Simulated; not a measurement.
# V2Cr2O8, PBE: a self-consistent calculation at fixed positions

Program: an electronic-structure code (development build), plane waves with its own PAW datasets. The cell is a known structure type with other elements put in, at an estimated volume. It was generated, and needn't be a real material.

## Input

Lengths are in Å, energies in eV and positions fractional. Keys for the starting density, mixing and convergence are left out.

```yaml
crystal:
  lattice:
    - [-3.341085, 3.341085, 2.936604]
    - [3.341085, -3.341085, 2.936604]
    - [3.341085, 3.341085, -2.936604]
  atoms:
    - { symbol: V, position: [0.0, 0.0, 0.0] }
    - { symbol: V, position: [0.75, 0.25, 0.5] }
    - { symbol: Cr, position: [0.5, 0.5, 0.0] }
    - { symbol: Cr, position: [0.25, 0.75, 0.5] }
    - { symbol: O, position: [0.514, 0.332, 0.182] }
    - { symbol: O, position: [0.082, 0.4, 0.318] }
    - { symbol: O, position: [0.15, 0.332, 0.818] }
    - { symbol: O, position: [0.082, 0.764, 0.682] }
    - { symbol: O, position: [0.236, 0.918, 0.318] }
    - { symbol: O, position: [0.668, 0.486, 0.818] }
    - { symbol: O, position: [0.6, 0.918, 0.682] }
    - { symbol: O, position: [0.668, 0.85, 0.182] }
kpoints:
  mp_grid: { grid: [4, 4, 4], shift: [0.5, 0.5, 0.5] }
magnetization:
  spin_polarized: false
scf:
  occupations: { method: fermi_dirac }
  lower_state_search: "off"
hamiltonian:
  pseudopotentials: { kind: paw }
  xc: pbe
basis:
  ecutwfc: 420
```

## Result

- Free energy: -17116.8775 eV per cell, -1426.4065 eV per atom (its zero depends on the PAW datasets)
- Energy extrapolated to zero smearing: -17116.6165 eV per cell
- Valence electrons: 102
- k-points at the start of the run: 11
- Spin: not polarised

Electrons near each atom are the smooth valence density's integral over a sphere (radii in Å: V 1.40, Cr 1.40, O 0.95). The spheres may overlap, only waves up to 11 Å⁻¹ are summed, and the values aren't ionic charges.

| Atom | Electrons |
|---|---|
| V 1 | 11.93 |
| V 2 | 11.93 |
| Cr 3 | 18.43 |
| Cr 4 | 18.43 |
| O 5 | 5.85 |
| O 6 | 5.85 |
| O 7 | 5.85 |
| O 8 | 5.85 |
| O 9 | 5.85 |
| O 10 | 5.85 |
| O 11 | 5.85 |
| O 12 | 5.85 |

Long-wave Fourier components of the smooth valence density, as the integral over the cell of the density times exp(-iG·r), in electrons:

| h k l | d, Å | Re | Im |
|---|---|---|---|
| 0 1 0 | 4.411 | -3.01 | 3.01 |
| 0 1 -1 | 4.411 | -3.01 | -3.01 |
| 1 0 0 | 4.411 | -3.01 | -3.01 |
| 1 0 -1 | 4.411 | -3.01 | 3.01 |
| 1 -1 1 | 3.341 | 43.6 | 0.00 |
| 1 -1 -1 | 3.341 | 43.6 | 0.00 |
| 0 1 1 | 2.663 | -7.65 | -7.65 |
| 1 0 1 | 2.663 | -7.65 | 7.65 |
| 1 0 -2 | 2.663 | -7.65 | -7.65 |
| 1 -2 0 | 2.663 | -7.65 | 7.65 |
| 1 -2 1 | 2.663 | -7.65 | -7.65 |
| 2 -1 0 | 2.663 | -7.65 | 7.65 |
| 2 -1 -1 | 2.663 | -7.65 | -7.65 |
| 0 1 -2 | 2.663 | -7.65 | 7.65 |

This state isn't known to be the ground state. Spin polarisation was switched off, and a magnetic state may lie much lower.
